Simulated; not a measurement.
# Si2H4Mg2O8, r2SCAN: a self-consistent calculation at fixed positions

Program: an electronic-structure code (development build), plane waves with its own PAW datasets. The cell is a stack of two films. It was generated, and needn't be a real material.

## Input

Lengths are in Å, energies in eV and positions fractional. Keys for the starting density, mixing and convergence are left out.

```yaml
crystal:
  lattice:
    - [4.215906, 0.00074, 0.041188]
    - [-0.035452, -5.12876, -0.03711]
    - [0.097707, 0.071613, 9.935067]
  atoms:
    - { symbol: Si, position: [0.334882, 0.94741, 0.214013] }
    - { symbol: Si, position: [0.848145, 0.807561, 0.102145] }
    - { symbol: H, position: [0.3406, 0.224683, 0.23596] }
    - { symbol: H, position: [0.850647, 0.546815, 0.099587] }
    - { symbol: Mg, position: [0.684955, 0.589652, 0.910698] }
    - { symbol: Mg, position: [0.69388, 0.124506, 0.70929] }
    - { symbol: H, position: [0.178524, 0.608051, 0.626584] }
    - { symbol: H, position: [0.179168, 0.103477, 0.435591] }
    - { symbol: O, position: [0.388166, 0.302997, 0.600395] }
    - { symbol: O, position: [0.978281, 0.893316, 0.593207] }
    - { symbol: O, position: [0.995434, 0.446577, 0.489651] }
    - { symbol: O, position: [0.418002, 0.790877, 0.487263] }
    - { symbol: O, position: [0.443275, 0.774087, 0.74693] }
    - { symbol: O, position: [0.933508, 0.441223, 0.737373] }
    - { symbol: O, position: [0.898562, 0.946525, 0.875498] }
    - { symbol: O, position: [0.447752, 0.245321, 0.879299] }
kpoints:
  mp_grid: { grid: [4, 4, 2], shift: [0.5, 0.5, 0.0] }
magnetization:
  spin_polarized: false
scf:
  occupations: { method: fermi_dirac, width: 0.132 }
  lower_state_search: "off"
hamiltonian:
  pseudopotentials: { kind: paw }
  xc: r2scan
basis:
  ecutwfc: 500
```

## Result

- Free energy: -9710.8908 eV per cell, -606.9307 eV per atom (its zero depends on the PAW datasets)
- Energy extrapolated to zero smearing: -9710.4574 eV per cell
- Valence electrons: 80
- k-points at the start of the run: 16
- Spin: not polarised

Electrons near each atom are the smooth valence density's integral over a sphere (radii in Å: Si 1.40, H 0.66, Mg 1.40, O 0.95). The spheres may overlap, only waves up to 11 Å⁻¹ are summed, and the values aren't ionic charges.

| Atom | Electrons |
|---|---|
| Si 1 | 3.23 |
| Si 2 | 3.53 |
| H 3 | 0.73 |
| H 4 | 0.82 |
| Mg 5 | 9.42 |
| Mg 6 | 9.92 |
| H 7 | 0.34 |
| H 8 | 0.34 |
| O 9 | 5.28 |
| O 10 | 5.27 |
| O 11 | 5.15 |
| O 12 | 5.14 |
| O 13 | 5.33 |
| O 14 | 5.41 |
| O 15 | 5.38 |
| O 16 | 5.40 |

Long-wave Fourier components of the smooth valence density, as its integral over the cell times exp(-iG·r), in electrons:

| h k l | d, Å | Re | Im |
|---|---|---|---|
| 0 0 1 | 9.933 | -4.95 | 33.4 |
| 0 1 0 | 5.128 | 1.24 | 2.37 |
| 0 0 2 | 4.966 | -1.36 | 0.46 |
| 0 1 -1 | 4.584 | -5.93 | 2.30 |
| 0 1 1 | 4.530 | 3.28 | 2.75 |
| 1 0 0 | 4.215 | -4.33 | 10.4 |
| 1 0 1 | 3.908 | -15.6 | 7.55 |
| 1 0 -1 | 3.853 | 7.58 | 15.2 |
| 0 1 -2 | 3.594 | -4.15 | 11.5 |
| 0 1 2 | 3.542 | -9.87 | 1.15 |
| 0 0 3 | 3.311 | -8.96 | 6.12 |
| 1 -1 0 | 3.267 | -0.62 | -2.80 |
| 1 1 0 | 3.245 | -3.26 | 1.09 |
| 1 0 2 | 3.245 | -1.14 | -8.57 |

This state isn't known to be the ground state.
